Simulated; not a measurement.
# BiO6MgSr2, r2SCAN: a self-consistent calculation at fixed positions

Program: an electronic-structure code (development build), plane waves with its own PAW datasets. The cell is a slab in vacuum. It was generated, and needn't be a real material.

## Input

Lengths are in Å, energies in eV and positions fractional. Keys for the starting density, mixing and convergence are left out.

```yaml
crystal:
  lattice:
    - [5.674574, 0.0, 0.0]
    - [0.008754, -5.855805, 0.0]
    - [0.0, 0.0, 19.05171019]
  atoms:
    - { symbol: Bi, position: [0.892214, 0.117806, 0.44615417] }
    - { symbol: O, position: [0.124364, 0.378207, 0.44724681] }
    - { symbol: O, position: [0.628623, 0.372614, 0.44704857] }
    - { symbol: O, position: [0.636732, 0.875919, 0.44847289] }
    - { symbol: O, position: [0.125028, 0.876063, 0.44730705] }
    - { symbol: Mg, position: [0.37982, 0.61679, 0.44830361] }
    - { symbol: O, position: [0.399455, 0.631801, 0.55114816] }
    - { symbol: O, position: [0.900037, 0.124247, 0.55384583] }
    - { symbol: Sr, position: [0.394053, 0.133557, 0.55277225] }
    - { symbol: Sr, position: [0.895179, 0.635794, 0.55247031] }
kpoints:
  mp_grid: { grid: [3, 3, 1], shift: [0.0, 0.0, 0.0] }
magnetization:
  spin_polarized: false
scf:
  occupations: { method: fermi_dirac }
  lower_state_search: "off"
hamiltonian:
  pseudopotentials: { kind: paw }
  xc: r2scan
efield:
  axis: 3
  dipole_correction: true
  amplitude: -0.171
basis:
  ecutwfc: 500
```

## Result

- Free energy: -24859.8596 eV per cell, -2485.9860 eV per atom (its zero depends on the PAW datasets)
- Energy extrapolated to zero smearing: -24859.7703 eV per cell
- Valence electrons: 81
- k-points at the start of the run: 5
- Spin: not polarised

Electrons near each atom are the smooth valence density's integral over a sphere (radii in Å: Bi 1.40, O 0.95, Mg 1.40, Sr 1.40). The spheres may overlap, only waves up to 11 Å⁻¹ are summed, and the values aren't ionic charges.

| Atom | Electrons |
|---|---|
| Bi 1 | 13.35 |
| O 2 | 5.66 |
| O 3 | 5.60 |
| O 4 | 5.62 |
| O 5 | 5.70 |
| Mg 6 | 9.60 |
| O 7 | 5.55 |
| O 8 | 5.66 |
| Sr 9 | 7.93 |
| Sr 10 | 7.93 |

Long-wave Fourier components of the smooth valence density, as its integral over the cell times exp(-iG·r), in electrons:

| h k l | d, Å | Re | Im |
|---|---|---|---|
| 0 0 1 | 19.052 | -75.6 | -5.67 |
| 0 0 2 | 9.526 | 60.7 | 10.6 |
| 0 0 3 | 6.351 | -39.6 | -14.1 |
| 0 1 0 | 5.856 | 2.66 | -1.99 |
| 1 0 0 | 5.675 | 3.37 | 1.82 |
| 0 1 1 | 5.597 | -3.26 | 1.09 |
| 0 1 -1 | 5.597 | -1.53 | 2.40 |
| 1 0 1 | 5.439 | -2.41 | -2.72 |
| 1 0 -1 | 5.439 | -3.67 | -0.51 |
| 0 1 2 | 4.989 | 3.15 | -0.01 |
| 0 1 -2 | 4.989 | 0.22 | -2.20 |
| 1 0 2 | 4.875 | 1.10 | 3.00 |
| 1 0 -2 | 4.875 | 3.21 | -0.81 |
| 0 0 4 | 4.763 | 16.3 | 15.7 |

This state isn't known to be the ground state.
